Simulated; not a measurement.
# ClBeN2Zr2, r2SCAN: a self-consistent calculation at fixed positions

Program: an electronic-structure code (development build), plane waves with its own PAW datasets. The cell is a crystal's, with a point defect. It was generated, and needn't be a real material.

## Input

Lengths are in Å, energies in eV and positions fractional. Keys for the starting density, mixing and convergence are left out.

```yaml
crystal:
  lattice:
    - [1.703799, 2.948118, 0.018773]
    - [-1.730613, 2.963599, 0.011874]
    - [0.026596, -1.925286, 8.882844]
  atoms:
    - { symbol: Cl, position: [0.390848, 0.396024, 0.156464] }
    - { symbol: Be, position: [0.631536, 0.596991, 0.835633] }
    - { symbol: "N", position: [0.211487, 0.190496, 0.617409] }
    - { symbol: "N", position: [0.798134, 0.799427, 0.385837] }
    - { symbol: Zr, position: [0.127898, 0.123432, 0.360961] }
    - { symbol: Zr, position: [0.863275, 0.887198, 0.642154] }
kpoints:
  mp_grid: { grid: [6, 6, 2], shift: [0.0, 0.5, 0.0] }
magnetization:
  spin_polarized: false
scf:
  occupations: { method: methfessel_paxton, width: 0.0231 }
  lower_state_search: "off"
hamiltonian:
  pseudopotentials: { kind: paw }
  xc: r2scan
basis:
  ecutwfc: 500
```

## Result

- Free energy: -10341.5160 eV per cell, -1723.5860 eV per atom (its zero depends on the PAW datasets)
- Energy extrapolated to zero smearing: -10341.5160 eV per cell
- Valence electrons: 43
- k-points at the start of the run: 36
- Spin: not polarised

Electrons near each atom are the smooth valence density's integral over a sphere (radii in Å: Cl 1.28, Be 1.31, N 1.02, Zr 1.40). The spheres may overlap, only waves up to 11 Å⁻¹ are summed, and the values aren't ionic charges.

| Atom | Electrons |
|---|---|
| Cl 1 | 6.32 |
| Be 2 | 1.43 |
| N 3 | 5.26 |
| N 4 | 5.29 |
| Zr 5 | 10.75 |
| Zr 6 | 10.88 |

Long-wave Fourier components of the smooth valence density, as its integral over the cell times exp(-iG·r), in electrons:

| h k l | d, Å | Re | Im |
|---|---|---|---|
| 0 0 1 | 8.893 | -16.5 | -3.67 |
| 0 0 2 | 4.446 | -4.85 | -3.78 |
| 0 0 3 | 2.964 | 10.4 | -1.25 |
| 0 1 0 | 2.963 | 7.98 | -2.02 |
| 1 0 0 | 2.943 | 6.82 | -1.64 |
| 1 1 -1 | 2.934 | 7.98 | 2.27 |
| 0 1 -1 | 2.909 | -5.17 | -3.36 |
| 1 1 0 | 2.892 | -4.82 | 2.99 |
| 1 0 -1 | 2.882 | -3.67 | -2.85 |
| 0 1 1 | 2.723 | -11.1 | 1.29 |
| 1 0 1 | 2.713 | -10.8 | 0.46 |
| 1 1 -2 | 2.692 | -10.3 | -0.40 |
| 0 1 -2 | 2.601 | 0.87 | -0.98 |
| 1 1 1 | 2.597 | 1.52 | 1.07 |

This state isn't known to be the ground state.
